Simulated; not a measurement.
# I8La2Rh2, r2SCAN: a self-consistent calculation at fixed positions

Program: an electronic-structure code (development build), plane waves with its own PAW datasets. The cell is a known structure type with other elements put in, at an estimated volume. It was generated, and needn't be a real material.

## Input

Lengths are in Å, energies in eV and positions fractional. Keys for the starting density, mixing and convergence are left out.

```yaml
crystal:
  lattice:
    - [-1.6123465, 0.0, 8.18039817]
    - [7.21215137, 0.0, 0.0]
    - [2.79990243, 7.21361452, 4.09019909]
  atoms:
    - { symbol: I, position: [0.2579, 0.4938, 0.8744] }
    - { symbol: I, position: [0.8677, 0.1318, 0.8744] }
    - { symbol: I, position: [0.7421, 0.5062, 0.1256] }
    - { symbol: I, position: [0.1323, 0.8682, 0.1256] }
    - { symbol: I, position: [0.79971, 0.70931, 0.64478] }
    - { symbol: I, position: [0.55551, 0.14591, 0.64478] }
    - { symbol: I, position: [0.20029, 0.29069, 0.35522] }
    - { symbol: I, position: [0.44449, 0.85409, 0.35522] }
    - { symbol: La, position: [0.4991, 0.7491, 0.0018] }
    - { symbol: La, position: [0.5009, 0.2509, 0.9982] }
    - { symbol: Rh, position: [0.1351, 0.8851, 0.7298] }
    - { symbol: Rh, position: [0.8649, 0.1149, 0.2702] }
kpoints:
  mp_grid: { grid: [3, 3, 3], shift: [0.5, 0.5, 0.0] }
magnetization:
  spin_polarized: false
scf:
  occupations: { method: fermi_dirac }
  lower_state_search: "off"
hamiltonian:
  pseudopotentials: { kind: paw }
  xc: r2scan
basis:
  ecutwfc: 500
```

## Result

- Free energy: -85590.9471 eV per cell, -7132.5789 eV per atom (its zero depends on the PAW datasets)
- Energy extrapolated to zero smearing: -85590.6412 eV per cell
- Valence electrons: 192
- k-points at the start of the run: 10
- Spin: not polarised

Electrons near each atom are the smooth valence density's integral over a sphere (radii in Å: I 1.40, La 1.40, Rh 1.40). The spheres may overlap, only waves up to 11 Å⁻¹ are summed, and the values aren't ionic charges.

| Atom | Electrons |
|---|---|
| I 1 | 15.12 |
| I 2 | 15.12 |
| I 3 | 15.12 |
| I 4 | 15.12 |
| I 5 | 15.09 |
| I 6 | 15.09 |
| I 7 | 15.09 |
| I 8 | 15.09 |
| La 9 | 8.15 |
| La 10 | 8.15 |
| Rh 11 | 15.67 |
| Rh 12 | 15.67 |

Long-wave Fourier components of the smooth valence density, as its integral over the cell times exp(-iG·r), in electrons:

| h k l | d, Å | Re | Im |
|---|---|---|---|
| 0 0 1 | 7.214 | 19.2 | 0.00 |
| 1 0 0 | 7.116 | 2.73 | 0.00 |
| 1 0 1 | 7.116 | 2.73 | 0.00 |
| 0 1 1 | 6.353 | -23.6 | 0.00 |
| 0 1 0 | 6.353 | 23.6 | 0.00 |
| 1 -1 1 | 4.591 | 12.4 | 0.00 |
| 1 -1 -1 | 4.591 | -12.4 | 0.00 |
| 1 0 2 | 4.146 | 8.38 | 0.00 |
| 1 0 -1 | 4.146 | 8.38 | 0.00 |
| 2 0 1 | 4.090 | 0.92 | 0.00 |
| 1 1 0 | 4.055 | 18.7 | 0.00 |
| 1 1 2 | 4.055 | -18.7 | 0.00 |
| 0 1 2 | 3.977 | 6.92 | 0.00 |
| 0 1 -1 | 3.977 | -6.92 | 0.00 |

This state isn't known to be the ground state.
